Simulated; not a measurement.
# K2Zn2Sb2CaMg2Bi2, r2SCAN: a self-consistent calculation at fixed positions

Program: an electronic-structure code (development build), plane waves with its own PAW datasets. The cell is a stack of two films. It was generated, and needn't be a real material.

## Input

Lengths are in Å, energies in eV and positions fractional. Keys for the starting density, mixing and convergence are left out.

```yaml
crystal:
  lattice:
    - [4.573812, -0.152729, -0.14123]
    - [-2.154636, -3.983178, 0.04864]
    - [-0.56656, 0.101795, 19.247679]
  atoms:
    - { symbol: K, position: [0.758072, 0.328072, 0.469532] }
    - { symbol: K, position: [0.784002, 0.28567, 0.213934] }
    - { symbol: Zn, position: [0.352072, 0.608128, 0.334182] }
    - { symbol: Zn, position: [0.101044, 0.025289, 0.076019] }
    - { symbol: Sb, position: [0.493039, 0.667858, 0.064516] }
    - { symbol: Sb, position: [0.030913, 0.952923, 0.337676] }
    - { symbol: Ca, position: [0.760583, 0.008654, 0.701727] }
    - { symbol: Mg, position: [0.443821, 0.341383, 0.977075] }
    - { symbol: Mg, position: [0.102521, 0.692068, 0.858257] }
    - { symbol: Bi, position: [0.430054, 0.439351, 0.809517] }
    - { symbol: Bi, position: [0.093696, 0.710515, 0.586685] }
kpoints:
  mp_grid: { grid: [5, 5, 1], shift: [0.0, 0.5, 0.5] }
magnetization:
  spin_polarized: false
scf:
  occupations: { method: fermi_dirac, width: 0.0256 }
  lower_state_search: "off"
hamiltonian:
  pseudopotentials: { kind: paw }
  xc: r2scan
basis:
  ecutwfc: 500
```

## Result

- Free energy: -53231.4526 eV per cell, -4839.2230 eV per atom (its zero depends on the PAW datasets)
- Energy extrapolated to zero smearing: -53231.4453 eV per cell
- Valence electrons: 132
- k-points at the start of the run: 13
- Spin: not polarised

Electrons near each atom are the smooth valence density's integral over a sphere (radii in Å: K 1.40, Zn 1.40, Sb 1.40, Ca 1.40, Mg 1.40, Bi 1.40). The spheres may overlap, only waves up to 11 Å⁻¹ are summed, and the values aren't ionic charges.

| Atom | Electrons |
|---|---|
| K 1 | 7.90 |
| K 2 | 7.86 |
| Zn 3 | 11.17 |
| Zn 4 | 11.26 |
| Sb 5 | 13.37 |
| Sb 6 | 13.21 |
| Ca 7 | 8.30 |
| Mg 8 | 9.22 |
| Mg 9 | 8.94 |
| Bi 10 | 13.10 |
| Bi 11 | 12.86 |

Long-wave Fourier components of the smooth valence density, as its integral over the cell times exp(-iG·r), in electrons:

| h k l | d, Å | Re | Im |
|---|---|---|---|
| 0 0 1 | 19.221 | 9.52 | -4.58 |
| 0 0 2 | 9.610 | 0.38 | 6.27 |
| 0 0 3 | 6.407 | 14.9 | -12.6 |
| 0 0 4 | 4.805 | -11.0 | -42.7 |
| 1 0 0 | 4.091 | 2.11 | -14.7 |
| 0 1 0 | 4.053 | -9.61 | 12.4 |
| 1 0 -1 | 4.049 | -20.8 | -4.83 |
| 0 1 -1 | 3.972 | -3.04 | 4.36 |
| 0 1 1 | 3.959 | -7.04 | -14.3 |
| 1 0 1 | 3.955 | -19.5 | -14.4 |
| 1 -1 0 | 3.868 | 13.3 | -1.37 |
| 1 0 -2 | 3.844 | -14.9 | -0.88 |
| 0 0 5 | 3.844 | -2.22 | -6.47 |
| 1 -1 -1 | 3.827 | 17.7 | 7.34 |

This state isn't known to be the ground state.
